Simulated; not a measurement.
# BaO, PBE: a self-consistent calculation at fixed positions

Program: an electronic-structure code (development build), plane waves with its own PAW datasets. The cell matches entry 9008599 of the Crystallography Open Database, at 1.019 times its volume per atom.

## Input

Lengths are in Å, energies in eV and positions fractional. Keys for the starting density, mixing and convergence are left out.

```yaml
crystal:
  lattice:
    - [0.0, 2.778578, 2.778578]
    - [2.778578, 0.0, 2.778578]
    - [2.778578, 2.778578, 0.0]
  atoms:
    - { symbol: Ba, position: [0.0, 0.0, 0.0], spin: 0.5 }
    - { symbol: O, position: [0.5, 0.5, 0.5], spin: 0.5 }
kpoints:
  mp_grid: { grid: [6, 6, 6], shift: [0.0, 0.0, 0.0] }
magnetization:
  spin_polarized: true
scf:
  occupations: { method: fermi_dirac, width: 0.0232 }
hamiltonian:
  pseudopotentials: { kind: paw }
  xc: pbe
basis:
  ecutwfc: 420
total_charge: 1.0
```

## Result

- Free energy: -6527.3647 eV per cell, -3263.6824 eV per atom (its zero depends on the PAW datasets)
- Energy extrapolated to zero smearing: -6527.3627 eV per cell
- Valence electrons: 15
- k-points at the start of the run: 16
- Spin: collinear
- Total spin moment of the cell: about 1.0 μB

Electrons near each atom are the smooth valence density's integral over a sphere (radii in Å: Ba 1.40, O 0.95). The spheres may overlap, only waves up to 11 Å⁻¹ are summed, and the values aren't ionic charges. The spin moments are the program's own, from other spheres that don't overlap.

| Atom | Electrons | Spin moment, μB |
|---|---|---|
| Ba 1 | 7.22 | 0.05 |
| O 2 | 5.33 | 0.94 |

Long-wave Fourier components of the smooth valence density, as its integral over the cell times exp(-iG·r), in electrons:

| h k l | d, Å | Re | Im |
|---|---|---|---|
| 0 0 1 | 3.208 | -0.75 | 0.00 |
| 0 1 0 | 3.208 | -0.75 | 0.00 |
| 1 0 0 | 3.208 | -0.75 | 0.00 |
| 1 1 1 | 3.208 | -0.75 | 0.00 |
| 0 1 1 | 2.779 | 7.18 | 0.00 |
| 1 0 1 | 2.779 | 7.18 | 0.00 |
| 1 1 0 | 2.779 | 7.18 | 0.00 |
| 0 1 -1 | 1.965 | 3.66 | 0.00 |
| 1 0 -1 | 1.965 | 3.66 | 0.00 |
| 1 1 2 | 1.965 | 3.66 | 0.00 |
| 1 -1 0 | 1.965 | 3.66 | 0.00 |
| 1 2 1 | 1.965 | 3.66 | 0.00 |
| 2 1 1 | 1.965 | 3.66 | 0.00 |
| 1 1 -1 | 1.675 | -2.03 | 0.00 |

This state isn't known to be the ground state.
